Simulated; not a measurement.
# Pd2Co2O8Na2Mn2, r2SCAN: a self-consistent calculation at fixed positions

Program: an electronic-structure code (development build), plane waves with its own PAW datasets. The cell is a stack of two films. It was generated, and needn't be a real material.

## Input

Lengths are in Å, energies in eV and positions fractional. Keys for the starting density, mixing and convergence are left out.

```yaml
crystal:
  lattice:
    - [6.253841, 0.019153, 0.006687]
    - [-0.336334, -2.806328, -0.001142]
    - [0.010719, 0.002819, 10.103473]
  atoms:
    - { symbol: Pd, position: [0.829528, 0.432904, 0.070253] }
    - { symbol: Pd, position: [0.768779, 0.88362, 0.311945] }
    - { symbol: Co, position: [0.306522, 0.158916, 0.196548] }
    - { symbol: Co, position: [0.24562, 0.62527, 0.428414] }
    - { symbol: O, position: [0.157823, 0.587171, 0.098799] }
    - { symbol: O, position: [0.100923, 0.050487, 0.344347] }
    - { symbol: O, position: [0.512555, 0.283081, 0.045289] }
    - { symbol: O, position: [0.446561, 0.724111, 0.281534] }
    - { symbol: O, position: [0.240819, 0.690871, 0.633565] }
    - { symbol: O, position: [0.497744, 0.143809, 0.875075] }
    - { symbol: Na, position: [0.502067, 0.166231, 0.637129] }
    - { symbol: Na, position: [0.262009, 0.703534, 0.868888] }
    - { symbol: Mn, position: [0.999063, 0.202817, 0.625833] }
    - { symbol: Mn, position: [0.755293, 0.696696, 0.873139] }
    - { symbol: O, position: [0.748039, 0.65679, 0.631033] }
    - { symbol: O, position: [0.013674, 0.231914, 0.863366] }
kpoints:
  mp_grid: { grid: [3, 6, 2], shift: [0.0, 0.0, 0.0] }
magnetization:
  spin_polarized: false
scf:
  occupations: { method: fermi_dirac }
  lower_state_search: "off"
hamiltonian:
  pseudopotentials: { kind: paw }
  xc: r2scan
basis:
  ecutwfc: 500
```

## Result

- Free energy: -39556.4957 eV per cell, -2472.2810 eV per atom (its zero depends on the PAW datasets)
- Energy extrapolated to zero smearing: -39556.3020 eV per cell
- Valence electrons: 166
- k-points at the start of the run: 20
- Spin: not polarised

Electrons near each atom are the smooth valence density's integral over a sphere (radii in Å: Pd 1.40, Co 1.39, O 0.95, Na 1.40, Mn 1.40). The spheres may overlap, only waves up to 11 Å⁻¹ are summed, and the values aren't ionic charges.

| Atom | Electrons |
|---|---|
| Pd 1 | 17.53 |
| Pd 2 | 17.25 |
| Co 3 | 17.69 |
| Co 4 | 17.23 |
| O 5 | 5.63 |
| O 6 | 5.72 |
| O 7 | 5.54 |
| O 8 | 5.76 |
| O 9 | 5.68 |
| O 10 | 5.60 |
| Na 11 | 9.04 |
| Na 12 | 9.39 |
| Mn 13 | 14.50 |
| Mn 14 | 14.66 |
| O 15 | 5.62 |
| O 16 | 5.60 |

Long-wave Fourier components of the smooth valence density, as its integral over the cell times exp(-iG·r), in electrons:

| h k l | d, Å | Re | Im |
|---|---|---|---|
| 0 0 1 | 10.104 | 5.91 | -10.9 |
| 1 0 0 | 6.207 | 6.72 | -4.64 |
| 1 0 1 | 5.294 | -14.9 | 21.9 |
| 1 0 -1 | 5.284 | 5.28 | 12.6 |
| 0 0 2 | 5.052 | -8.32 | 0.40 |
| 1 0 2 | 3.922 | 5.31 | -1.91 |
| 1 0 -2 | 3.914 | 8.42 | 5.00 |
| 0 0 3 | 3.368 | 10.2 | 16.6 |
| 2 0 0 | 3.104 | -33.1 | 14.3 |
| 2 0 1 | 2.969 | 7.19 | 32.9 |
| 2 0 -1 | 2.965 | -13.6 | -12.6 |
| 1 0 3 | 2.963 | -1.07 | 13.9 |
| 1 0 -3 | 2.958 | 11.3 | 29.2 |
| 0 1 0 | 2.805 | -4.85 | 2.99 |

This state isn't known to be the ground state.
